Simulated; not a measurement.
# K2F10, PBE: a self-consistent calculation at fixed positions

Program: an electronic-structure code (development build), plane waves with its own PAW datasets. The cell is a slab in vacuum. It was generated, and needn't be a real material.

## Input

Lengths are in Å, energies in eV and positions fractional. Keys for the starting density, mixing and convergence are left out.

```yaml
crystal:
  lattice:
    - [6.101486, 0.0, 0.0]
    - [-2.902692, 7.492114, 0.0]
    - [0.0, 0.0, 16.727617]
  atoms:
    - { symbol: K, position: [0.441312, 0.863835, 0.105077] }
    - { symbol: K, position: [0.754517, 0.458778, 0.193771] }
    - { symbol: F, position: [0.063804, 0.045549, 0.279378] }
    - { symbol: F, position: [0.129711, 0.269948, 0.018921] }
    - { symbol: F, position: [0.517937, 0.40491, 0.334554] }
    - { symbol: F, position: [0.01116, 0.614706, 0.055432] }
    - { symbol: F, position: [0.837187, 0.170877, 0.121674] }
    - { symbol: F, position: [0.730368, 0.787877, 0.220408] }
    - { symbol: F, position: [0.913181, 0.276457, 0.311796] }
    - { symbol: F, position: [0.189344, 0.705503, 0.240135] }
    - { symbol: F, position: [0.364072, 0.132676, 0.179742] }
    - { symbol: F, position: [0.4632, 0.528185, 0.074918] }
kpoints:
  mp_grid: { grid: [3, 3, 1], shift: [0.5, 0.0, 0.0] }
magnetization:
  spin_polarized: false
scf:
  occupations: { method: fermi_dirac }
  lower_state_search: "off"
hamiltonian:
  pseudopotentials: { kind: paw }
  xc: pbe
basis:
  ecutwfc: 420
```

## Result

- Free energy: -11134.2476 eV per cell, -927.8540 eV per atom (its zero depends on the PAW datasets)
- Energy extrapolated to zero smearing: -11133.5147 eV per cell
- Valence electrons: 88
- k-points at the start of the run: 5
- Spin: not polarised

Electrons near each atom are the smooth valence density's integral over a sphere (radii in Å: K 1.40, F 0.96). The spheres may overlap, only waves up to 11 Å⁻¹ are summed, and the values aren't ionic charges.

| Atom | Electrons |
|---|---|
| K 1 | 7.80 |
| K 2 | 7.81 |
| F 3 | 6.23 |
| F 4 | 6.27 |
| F 5 | 6.31 |
| F 6 | 6.38 |
| F 7 | 6.36 |
| F 8 | 6.36 |
| F 9 | 6.30 |
| F 10 | 6.37 |
| F 11 | 6.37 |
| F 12 | 6.37 |

Long-wave Fourier components of the smooth valence density, as its integral over the cell times exp(-iG·r), in electrons:

| h k l | d, Å | Re | Im |
|---|---|---|---|
| 0 0 1 | 16.728 | 31.7 | -64.0 |
| 0 0 2 | 8.364 | -19.8 | -26.6 |
| 0 1 0 | 7.492 | -7.86 | -7.34 |
| 0 1 1 | 6.838 | -7.61 | 4.64 |
| 0 1 -1 | 6.838 | 0.23 | 0.27 |
| 1 0 0 | 5.689 | 3.90 | 0.59 |
| 1 -1 0 | 5.611 | 0.70 | 0.83 |
| 0 1 2 | 5.580 | 1.52 | -2.37 |
| 0 1 -2 | 5.580 | -14.8 | 0.74 |
| 0 0 3 | 5.576 | 1.71 | -0.94 |
| 1 0 1 | 5.386 | 5.14 | -5.85 |
| 1 0 -1 | 5.386 | -4.22 | -2.95 |
| 1 -1 1 | 5.320 | -8.54 | 5.65 |
| 1 -1 -1 | 5.320 | -0.37 | 6.05 |

This state isn't known to be the ground state.
